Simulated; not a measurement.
# O4Si4H4Hg4, a composed functional: a self-consistent calculation at fixed positions

Program: an electronic-structure code (development build), plane waves with its own PAW datasets. The cell is disordered. It was generated, and needn't be a real material.

## Input

Lengths are in Å, energies in eV and positions fractional. Keys for the starting density, mixing and convergence are left out.

```yaml
crystal:
  lattice:
    - [6.326816, 1.676325, 0.269223]
    - [1.259392, 6.540027, 0.793125]
    - [-0.227674, -0.142292, 6.399899]
  atoms:
    - { symbol: O, position: [0.347675, 0.015843, 0.667513] }
    - { symbol: O, position: [0.120162, 0.104149, 0.405615] }
    - { symbol: O, position: [0.812232, 0.344048, 0.509354] }
    - { symbol: O, position: [0.436059, 0.820745, 0.40655] }
    - { symbol: Si, position: [0.040956, 0.374543, 0.958667] }
    - { symbol: Si, position: [0.590941, 0.616022, 0.751787] }
    - { symbol: Si, position: [0.970125, 0.729298, 0.184367] }
    - { symbol: Si, position: [0.678037, 0.006695, 0.462577] }
    - { symbol: H, position: [0.16159, 0.355675, 0.328263] }
    - { symbol: H, position: [0.818215, 0.49537, 0.214232] }
    - { symbol: H, position: [0.739771, 0.318267, 0.97406] }
    - { symbol: H, position: [0.802635, 0.76731, 0.856373] }
    - { symbol: Hg, position: [0.971672, 0.012009, 0.80589] }
    - { symbol: Hg, position: [0.517897, 0.052205, 0.02183] }
    - { symbol: Hg, position: [0.468124, 0.482999, 0.210782] }
    - { symbol: Hg, position: [0.187638, 0.571501, 0.604222] }
kpoints:
  mp_grid: { grid: [3, 3, 3], shift: [0.0, 0.0, 0.5] }
magnetization:
  spin_polarized: false
scf:
  occupations: { method: methfessel_paxton, width: 0.0664 }
  lower_state_search: "off"
hamiltonian:
  pseudopotentials: { kind: paw }
  xc: { exchange: r2scan, correlation: pbesol }
basis:
  ecutwfc: 500
```

## Result

- Free energy: -60251.7177 eV per cell, -3765.7324 eV per atom (its zero depends on the PAW datasets)
- Energy extrapolated to zero smearing: -60251.7186 eV per cell
- Valence electrons: 124
- k-points at the start of the run: 14
- Spin: not polarised

Electrons near each atom are the smooth valence density's integral over a sphere (radii in Å: O 0.95, Si 1.40, H 0.66, Hg 1.40). The spheres may overlap, only waves up to 11 Å⁻¹ are summed, and the values aren't ionic charges.

| Atom | Electrons |
|---|---|
| O 1 | 5.37 |
| O 2 | 5.22 |
| O 3 | 5.36 |
| O 4 | 5.36 |
| Si 5 | 2.80 |
| Si 6 | 2.65 |
| Si 7 | 2.88 |
| Si 8 | 2.64 |
| H 9 | 0.45 |
| H 10 | 0.50 |
| H 11 | 0.55 |
| H 12 | 0.54 |
| Hg 13 | 18.46 |
| Hg 14 | 18.47 |
| Hg 15 | 18.43 |
| Hg 16 | 18.50 |

Long-wave Fourier components of the smooth valence density, as its integral over the cell times exp(-iG·r), in electrons:

| h k l | d, Å | Re | Im |
|---|---|---|---|
| 0 0 1 | 6.374 | -1.49 | 6.27 |
| 0 1 0 | 6.007 | 6.83 | -2.90 |
| 1 0 0 | 5.891 | -9.77 | -14.4 |
| 1 1 0 | 5.607 | 14.4 | 12.1 |
| 0 1 1 | 4.606 | 15.2 | 10.8 |
| 1 0 -1 | 4.421 | -17.9 | -15.1 |
| 1 1 1 | 4.323 | -12.1 | 9.44 |
| 1 0 1 | 4.237 | -11.7 | 44.5 |
| 0 1 -1 | 4.170 | 22.5 | -26.9 |
| 1 1 -1 | 4.105 | -3.58 | 7.83 |
| 1 -1 0 | 3.508 | -2.54 | 9.41 |
| 1 2 0 | 3.329 | -22.2 | -14.0 |
| 2 1 0 | 3.270 | 22.1 | 1.77 |
| 1 -1 -1 | 3.188 | 10.8 | -2.54 |

This state isn't known to be the ground state.
